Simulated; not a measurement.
# P2SeAg3Ca3, a composed functional: a self-consistent calculation at fixed positions

Program: an electronic-structure code (development build), plane waves with its own PAW datasets. The cell is a crystal's, with a point defect. It was generated, and needn't be a real material.

## Input

Lengths are in Å, energies in eV and positions fractional. Keys for the starting density, mixing and convergence are left out.

```yaml
crystal:
  lattice:
    - [7.272579, -0.017206, 0.030667]
    - [-3.651191, 6.210085, -0.055167]
    - [0.018169, -0.027252, 4.256158]
  atoms:
    - { symbol: P, position: [0.31494, 0.653404, 0.975621] }
    - { symbol: Se, position: [0.666497, 0.313821, 0.001442] }
    - { symbol: Ag, position: [0.283458, 0.027181, 0.99662] }
    - { symbol: Ag, position: [0.733135, 0.750492, 0.016947] }
    - { symbol: Ag, position: [0.990115, 0.232414, 0.034582] }
    - { symbol: Ca, position: [0.574303, 0.983511, 0.503108] }
    - { symbol: Ca, position: [0.435011, 0.419475, 0.517591] }
    - { symbol: Ca, position: [0.009323, 0.582989, 0.503293] }
    - { symbol: P, position: [0.003024, 0.98244, 0.490975] }
kpoints:
  mp_grid: { grid: [3, 3, 4], shift: [0.5, 0.5, 0.5] }
magnetization:
  spin_polarized: false
scf:
  occupations: { method: fermi_dirac }
  lower_state_search: "off"
hamiltonian:
  pseudopotentials: { kind: paw }
  xc: { exchange: r2scan, correlation: pbesol }
basis:
  ecutwfc: 500
```

## Result

- Free energy: -35327.4453 eV per cell, -3925.2717 eV per atom (its zero depends on the PAW datasets)
- Energy extrapolated to zero smearing: -35327.3734 eV per cell
- Valence electrons: 113
- k-points at the start of the run: 18
- Spin: not polarised

Electrons near each atom are the smooth valence density's integral over a sphere (radii in Å: P 1.39, Se 1.40, Ag 1.40, Ca 1.40). The spheres may overlap, only waves up to 11 Å⁻¹ are summed, and the values aren't ionic charges.

| Atom | Electrons |
|---|---|
| P 1 | 4.52 |
| Se 2 | 15.26 |
| Ag 3 | 18.13 |
| Ag 4 | 18.07 |
| Ag 5 | 18.07 |
| Ca 6 | 8.44 |
| Ca 7 | 8.42 |
| Ca 8 | 8.45 |
| P 9 | 4.42 |

Long-wave Fourier components of the smooth valence density, as its integral over the cell times exp(-iG·r), in electrons:

| h k l | d, Å | Re | Im |
|---|---|---|---|
| 1 -1 0 | 6.286 | 4.18 | -6.74 |
| 1 0 0 | 6.261 | 0.12 | 9.96 |
| 0 1 0 | 6.201 | 8.64 | -11.3 |
| 0 0 1 | 4.256 | 37.4 | -3.34 |
| 2 -1 0 | 3.636 | -8.62 | 20.2 |
| 1 -2 0 | 3.601 | -0.45 | -16.6 |
| 1 1 0 | 3.587 | -7.29 | -15.4 |
| 1 -1 1 | 3.547 | 10.8 | -7.43 |
| 0 1 -1 | 3.530 | 13.1 | -11.2 |
| 1 0 1 | 3.521 | 7.49 | 5.47 |
| 1 0 -1 | 3.518 | 2.17 | 13.1 |
| 1 -1 -1 | 3.502 | 4.58 | -4.55 |
| 0 1 1 | 3.488 | 9.83 | -13.1 |
| 2 -2 0 | 3.143 | -3.79 | 11.8 |

This state isn't known to be the ground state.
